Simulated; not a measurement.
# Cu6S6, LDA: a self-consistent calculation at fixed positions

Program: an electronic-structure code (development build), plane waves with its own PAW datasets. The cell matches entry 9008389 of the Crystallography Open Database, at 0.984 times its volume per atom.

## Input

Lengths are in Å, energies in eV and positions fractional. Keys for the starting density, mixing and convergence are left out.

```yaml
crystal:
  lattice:
    - [3.76215758, 0.0, 0.0]
    - [-1.88107879, 3.25812595, 0.0]
    - [0.0, 0.0, 16.20453384]
  atoms:
    - { symbol: Cu, position: [0.33333, 0.66667, 0.75] }
    - { symbol: Cu, position: [0.66666, 0.33333, 0.25] }
    - { symbol: Cu, position: [0.33333, 0.66667, 0.1068] }
    - { symbol: Cu, position: [0.66666, 0.33333, 0.6068] }
    - { symbol: Cu, position: [0.33333, 0.66667, 0.3932] }
    - { symbol: Cu, position: [0.66667, 0.33334, 0.8932] }
    - { symbol: S, position: [0.33333, 0.66667, 0.25] }
    - { symbol: S, position: [0.66666, 0.33333, 0.75] }
    - { symbol: S, position: [0.0, 0.0, 0.0624] }
    - { symbol: S, position: [0.0, 0.0, 0.5624] }
    - { symbol: S, position: [0.0, 0.0, 0.4376] }
    - { symbol: S, position: [0.0, 0.0, 0.9376] }
kpoints:
  mp_grid: { grid: [6, 6, 2], shift: [0.0, 0.0, 0.5] }
magnetization:
  spin_polarized: false
scf:
  occupations: { method: cold, width: 0.2566 }
  lower_state_search: "off"
hamiltonian:
  pseudopotentials: { kind: paw }
  xc: lda
basis:
  ecutwfc: 420
```

## Result

- Free energy: -44554.1293 eV per cell, -3712.8441 eV per atom (its zero depends on the PAW datasets)
- Energy extrapolated to zero smearing: -44554.1338 eV per cell
- Valence electrons: 150
- k-points at the start of the run: 7
- Spin: not polarised

Electrons near each atom are the smooth valence density's integral over a sphere (radii in Å: Cu 1.40, S 1.32). The spheres may overlap, only waves up to 11 Å⁻¹ are summed, and the values aren't ionic charges.

| Atom | Electrons |
|---|---|
| Cu 1 | 18.99 |
| Cu 2 | 18.99 |
| Cu 3 | 18.83 |
| Cu 4 | 18.83 |
| Cu 5 | 18.83 |
| Cu 6 | 18.83 |
| S 7 | 5.65 |
| S 8 | 5.65 |
| S 9 | 5.58 |
| S 10 | 5.58 |
| S 11 | 5.58 |
| S 12 | 5.58 |

Long-wave Fourier components of the smooth valence density, as its integral over the cell times exp(-iG·r), in electrons:

| h k l | d, Å | Re | Im |
|---|---|---|---|
| 0 0 2 | 8.102 | -15.5 | 0.00 |
| 0 0 4 | 4.051 | -18.2 | 0.00 |
| 0 1 0 | 3.258 | -36.7 | 0.00 |
| 1 0 0 | 3.258 | -36.7 | 0.00 |
| 1 -1 0 | 3.258 | -36.7 | 0.00 |
| 0 1 1 | 3.194 | 11.3 | 0.00 |
| 0 1 -1 | 3.194 | -11.3 | 0.00 |
| 1 0 1 | 3.194 | -11.3 | 0.00 |
| 1 0 -1 | 3.194 | 11.3 | 0.00 |
| 1 -1 1 | 3.194 | 11.3 | 0.00 |
| 1 -1 -1 | 3.194 | -11.3 | 0.00 |
| 0 1 2 | 3.023 | 17.9 | 0.00 |
| 0 1 -2 | 3.023 | 17.9 | 0.00 |
| 1 0 2 | 3.023 | 17.9 | 0.00 |

This state isn't known to be the ground state.
